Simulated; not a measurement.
# EuGeSe4Li2, r2SCAN: a self-consistent calculation at fixed positions

Program: an electronic-structure code (development build), plane waves with its own PAW datasets. The cell is a known structure type with other elements put in, at an estimated volume. It was generated, and needn't be a real material.

## Input

Lengths are in Å, energies in eV and positions fractional. Keys for the starting density, mixing and convergence are left out.

```yaml
crystal:
  lattice:
    - [-3.359883, 3.359883, 3.950931]
    - [3.359883, -3.359883, 3.950931]
    - [3.359883, 3.359883, -3.950931]
  atoms:
    - { symbol: Eu, position: [0.0, 0.0, 0.0] }
    - { symbol: Ge, position: [0.5, 0.5, 0.0] }
    - { symbol: Se, position: [0.46722, 0.46722, 0.60724] }
    - { symbol: Se, position: [0.53278, 0.14002, 0.0] }
    - { symbol: Se, position: [0.85998, 0.85998, 0.39276] }
    - { symbol: Se, position: [0.14002, 0.53278, 0.0] }
    - { symbol: Li, position: [0.75, 0.25, 0.5] }
    - { symbol: Li, position: [0.25, 0.75, 0.5] }
kpoints:
  mp_grid: { grid: [4, 4, 4], shift: [0.5, 0.5, 0.5] }
magnetization:
  spin_polarized: false
scf:
  occupations: { method: fermi_dirac }
  lower_state_search: standard
hamiltonian:
  pseudopotentials: { kind: paw }
  xc: r2scan
basis:
  ecutwfc: 500
```

## Result

- Free energy: -35408.1197 eV per cell, -4426.0150 eV per atom (its zero depends on the PAW datasets)
- Energy extrapolated to zero smearing: -35408.0463 eV per cell
- Valence electrons: 101
- k-points at the start of the run: 32 (the crystal's symmetry wasn't imposed)
- Spin: not polarised

Electrons near each atom are the smooth valence density's integral over a sphere (radii in Å: Eu 1.40, Ge 1.40, Se 1.40, Li 1.40). The spheres may overlap, only waves up to 11 Å⁻¹ are summed, and the values aren't ionic charges.

| Atom | Electrons |
|---|---|
| Eu 1 | 14.70 |
| Ge 2 | 13.45 |
| Se 3 | 15.24 |
| Se 4 | 15.24 |
| Se 5 | 15.24 |
| Se 6 | 15.24 |
| Li 7 | 2.85 |
| Li 8 | 2.85 |

Long-wave Fourier components of the smooth valence density, as its integral over the cell times exp(-iG·r), in electrons:

| h k l | d, Å | Re | Im |
|---|---|---|---|
| 0 1 0 | 5.119 | -7.99 | 0.00 |
| 0 1 -1 | 5.119 | -7.99 | 0.00 |
| 1 0 0 | 5.119 | -7.99 | 0.00 |
| 1 0 -1 | 5.119 | -7.99 | 0.00 |
| 1 -1 0 | 4.752 | 26.0 | 0.00 |
| 0 0 1 | 4.752 | 26.0 | 0.00 |
| 1 1 -1 | 3.951 | -5.25 | 0.00 |
| 1 -1 1 | 3.360 | -12.0 | 0.00 |
| 1 -1 -1 | 3.360 | -12.0 | 0.00 |
| 0 2 -1 | 3.038 | 21.0 | -34.8 |
| 1 1 0 | 3.038 | 21.0 | 34.8 |
| 1 1 -2 | 3.038 | 21.0 | 34.8 |
| 2 0 -1 | 3.038 | 21.0 | -34.8 |
| 0 1 1 | 2.809 | 5.51 | -21.2 |

This state isn't known to be the ground state.
